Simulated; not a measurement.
# Cs4P6, a composed functional: a self-consistent calculation at fixed positions

Program: an electronic-structure code (development build), plane waves with its own PAW datasets. The cell is disordered. It was generated, and needn't be a real material.

## Input

Lengths are in Å, energies in eV and positions fractional. Keys for the starting density, mixing and convergence are left out.

```yaml
crystal:
  lattice:
    - [6.480494, -0.968529, 0.348756]
    - [1.586923, 8.217563, 0.45593]
    - [0.937328, 0.015747, 6.884444]
  atoms:
    - { symbol: Cs, position: [0.19458, 0.907164, 0.709647] }
    - { symbol: Cs, position: [0.91997, 0.24495, 0.090379] }
    - { symbol: P, position: [0.112556, 0.606308, 0.049867] }
    - { symbol: P, position: [0.563607, 0.881691, 0.979386] }
    - { symbol: P, position: [0.534368, 0.545069, 0.141337] }
    - { symbol: P, position: [0.539701, 0.156029, 0.455532] }
    - { symbol: P, position: [0.731679, 0.089608, 0.729146] }
    - { symbol: P, position: [0.333907, 0.048784, 0.225796] }
    - { symbol: Cs, position: [0.172135, 0.437328, 0.53122] }
    - { symbol: Cs, position: [0.767006, 0.795969, 0.376341] }
kpoints:
  mp_grid: { grid: [3, 2, 3], shift: [0.5, 0.0, 0.5] }
magnetization:
  spin_polarized: false
scf:
  occupations: { method: cold, width: 0.0111 }
  lower_state_search: "off"
hamiltonian:
  pseudopotentials: { kind: paw }
  xc: { exchange: { b88: 0.26, rpw86: 0.74 }, correlation: lda }
basis:
  ecutwfc: 420
```

## Result

- Free energy: -27811.2816 eV per cell, -2781.1282 eV per atom (its zero depends on the PAW datasets)
- Energy extrapolated to zero smearing: -27811.2812 eV per cell
- Valence electrons: 66
- k-points at the start of the run: 10
- Spin: not polarised

Electrons near each atom are the smooth valence density's integral over a sphere (radii in Å: Cs 1.40, P 1.39). The spheres may overlap, only waves up to 11 Å⁻¹ are summed, and the values aren't ionic charges.

| Atom | Electrons |
|---|---|
| Cs 1 | 6.73 |
| Cs 2 | 6.72 |
| P 3 | 4.09 |
| P 4 | 4.19 |
| P 5 | 3.98 |
| P 6 | 4.29 |
| P 7 | 4.23 |
| P 8 | 4.21 |
| Cs 9 | 6.70 |
| Cs 10 | 6.73 |

Long-wave Fourier components of the smooth valence density, as its integral over the cell times exp(-iG·r), in electrons:

| h k l | d, Å | Re | Im |
|---|---|---|---|
| 0 1 0 | 8.350 | 7.64 | 0.56 |
| 0 0 1 | 6.808 | -0.70 | -5.74 |
| 1 0 0 | 6.445 | 1.07 | -1.09 |
| 0 1 1 | 5.481 | -1.99 | 6.22 |
| 1 1 0 | 5.179 | -5.42 | 2.44 |
| 1 0 1 | 5.176 | 6.38 | 5.55 |
| 0 1 -1 | 5.094 | -0.50 | -4.87 |
| 1 -1 0 | 5.028 | -6.04 | 6.75 |
| 1 1 1 | 4.569 | 4.52 | -3.42 |
| 1 0 -1 | 4.304 | -3.71 | -0.44 |
| 1 -1 1 | 4.247 | -3.93 | -1.97 |
| 0 2 0 | 4.175 | 2.46 | 1.65 |
| 1 -1 -1 | 3.868 | -4.89 | 8.28 |
| 1 1 -1 | 3.785 | 8.45 | -14.4 |

This state isn't known to be the ground state.
